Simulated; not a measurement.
# In5CoHo, a composed functional: a self-consistent calculation at fixed positions

Program: an electronic-structure code (development build), plane waves with its own PAW datasets. The cell matches entry 1524639 of the Crystallography Open Database, at 1.021 times its volume per atom.

## Input

Lengths are in Å, energies in eV and positions fractional. Keys for the starting density, mixing and convergence are left out.

```yaml
crystal:
  lattice:
    - [4.578168, 0.0, 0.0]
    - [0.0, 4.578168, 0.0]
    - [0.0, 0.0, 7.4618]
  atoms:
    - { symbol: In, position: [0.0, 0.5, 0.3051] }
    - { symbol: In, position: [0.5, 0.0, 0.3051] }
    - { symbol: In, position: [0.0, 0.5, 0.6949] }
    - { symbol: In, position: [0.5, 0.0, 0.6949] }
    - { symbol: Co, position: [0.0, 0.0, 0.5] }
    - { symbol: In, position: [0.5, 0.5, 0.0] }
    - { symbol: Ho, position: [0.0, 0.0, 0.0] }
kpoints:
  mp_grid: { grid: [4, 4, 3], shift: [0.5, 0.5, 0.5] }
magnetization:
  spin_polarized: false
scf:
  occupations: { method: fermi_dirac }
  lower_state_search: "off"
hamiltonian:
  pseudopotentials: { kind: paw }
  xc: { exchange: { rpbe: 0.73, rpw86: 0.27 }, correlation: lyp }
basis:
  ecutwfc: 420
```

## Result

- Free energy: -44539.7336 eV per cell, -6362.8191 eV per atom (its zero depends on the PAW datasets)
- Energy extrapolated to zero smearing: -44539.3690 eV per cell
- Valence electrons: 103
- k-points at the start of the run: 6
- Spin: not polarised

Electrons near each atom are the smooth valence density's integral over a sphere (radii in Å: In 1.40, Co 1.39, Ho 1.40). The spheres may overlap, only waves up to 11 Å⁻¹ are summed, and the values aren't ionic charges.

| Atom | Electrons |
|---|---|
| In 1 | 11.56 |
| In 2 | 11.56 |
| In 3 | 11.56 |
| In 4 | 11.56 |
| Co 5 | 16.66 |
| In 6 | 11.58 |
| Ho 7 | 19.06 |

Long-wave Fourier components of the smooth valence density, as its integral over the cell times exp(-iG·r), in electrons:

| h k l | d, Å | Re | Im |
|---|---|---|---|
| 0 0 1 | 7.462 | -1.06 | 0.00 |
| 0 1 0 | 4.578 | 21.9 | 0.00 |
| 1 0 0 | 4.578 | 21.9 | 0.00 |
| 0 1 1 | 3.902 | -7.64 | 0.00 |
| 0 1 -1 | 3.902 | -7.64 | 0.00 |
| 1 0 1 | 3.902 | -7.64 | 0.00 |
| 1 0 -1 | 3.902 | -7.64 | 0.00 |
| 0 0 2 | 3.731 | 10.9 | 0.00 |
| 1 1 0 | 3.237 | 3.12 | 0.00 |
| 1 -1 0 | 3.237 | 3.12 | 0.00 |
| 1 1 1 | 2.970 | 18.5 | 0.00 |
| 1 1 -1 | 2.970 | 18.5 | 0.00 |
| 1 -1 1 | 2.970 | 18.5 | 0.00 |
| 1 -1 -1 | 2.970 | 18.5 | 0.00 |

This state isn't known to be the ground state.
